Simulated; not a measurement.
# CaAs, a composed functional: a self-consistent calculation at fixed positions

Program: an electronic-structure code (development build), plane waves with its own PAW datasets. The cell is a known structure type with other elements put in, at an estimated volume. It was generated, and needn't be a real material.

## Input

Lengths are in Å, energies in eV and positions fractional. Keys for the starting density, mixing and convergence are left out.

```yaml
crystal:
  lattice:
    - [0.0, 2.95001, 2.95001]
    - [2.95001, 0.0, 2.95001]
    - [2.95001, 2.95001, 0.0]
  atoms:
    - { symbol: Ca, position: [0.0, 0.0, 0.0] }
    - { symbol: As, position: [0.5, 0.5, 0.5] }
kpoints:
  mp_grid: { grid: [5, 5, 5], shift: [0.0, 0.0, 0.0] }
magnetization:
  spin_polarized: false
scf:
  occupations: { method: gaussian, width: 0.2793 }
  lower_state_search: "off"
hamiltonian:
  pseudopotentials: { kind: paw }
  xc: { exchange: { slater: 0.62, b88: 0.38 }, correlation: pbesol }
basis:
  ecutwfc: 420
```

## Result

- Free energy: -6575.4439 eV per cell, -3287.7220 eV per atom (its zero depends on the PAW datasets)
- Energy extrapolated to zero smearing: -6575.3965 eV per cell
- Valence electrons: 25
- k-points at the start of the run: 10
- Spin: not polarised

Electrons near each atom are the smooth valence density's integral over a sphere (radii in Å: Ca 1.40, As 1.40). The spheres may overlap, only waves up to 11 Å⁻¹ are summed, and the values aren't ionic charges.

| Atom | Electrons |
|---|---|
| Ca 1 | 8.53 |
| As 2 | 13.96 |

Long-wave Fourier components of the smooth valence density, as the integral over the cell of the density times exp(-iG·r), in electrons:

| h k l | d, Å | Re | Im |
|---|---|---|---|
| 0 0 1 | 3.406 | -4.70 | 0.00 |
| 0 1 0 | 3.406 | -4.70 | 0.00 |
| 1 0 0 | 3.406 | -4.70 | 0.00 |
| 1 1 1 | 3.406 | -4.70 | 0.00 |
| 0 1 1 | 2.950 | 15.4 | 0.00 |
| 1 0 1 | 2.950 | 15.4 | 0.00 |
| 1 1 0 | 2.950 | 15.4 | 0.00 |
| 0 1 -1 | 2.086 | 11.2 | 0.00 |
| 1 0 -1 | 2.086 | 11.2 | 0.00 |
| 1 1 2 | 2.086 | 11.2 | 0.00 |
| 1 2 1 | 2.086 | 11.2 | 0.00 |
| 1 -1 0 | 2.086 | 11.2 | 0.00 |
| 2 1 1 | 2.086 | 11.2 | 0.00 |
| 0 1 2 | 1.779 | -3.31 | 0.00 |

This state isn't known to be the ground state.
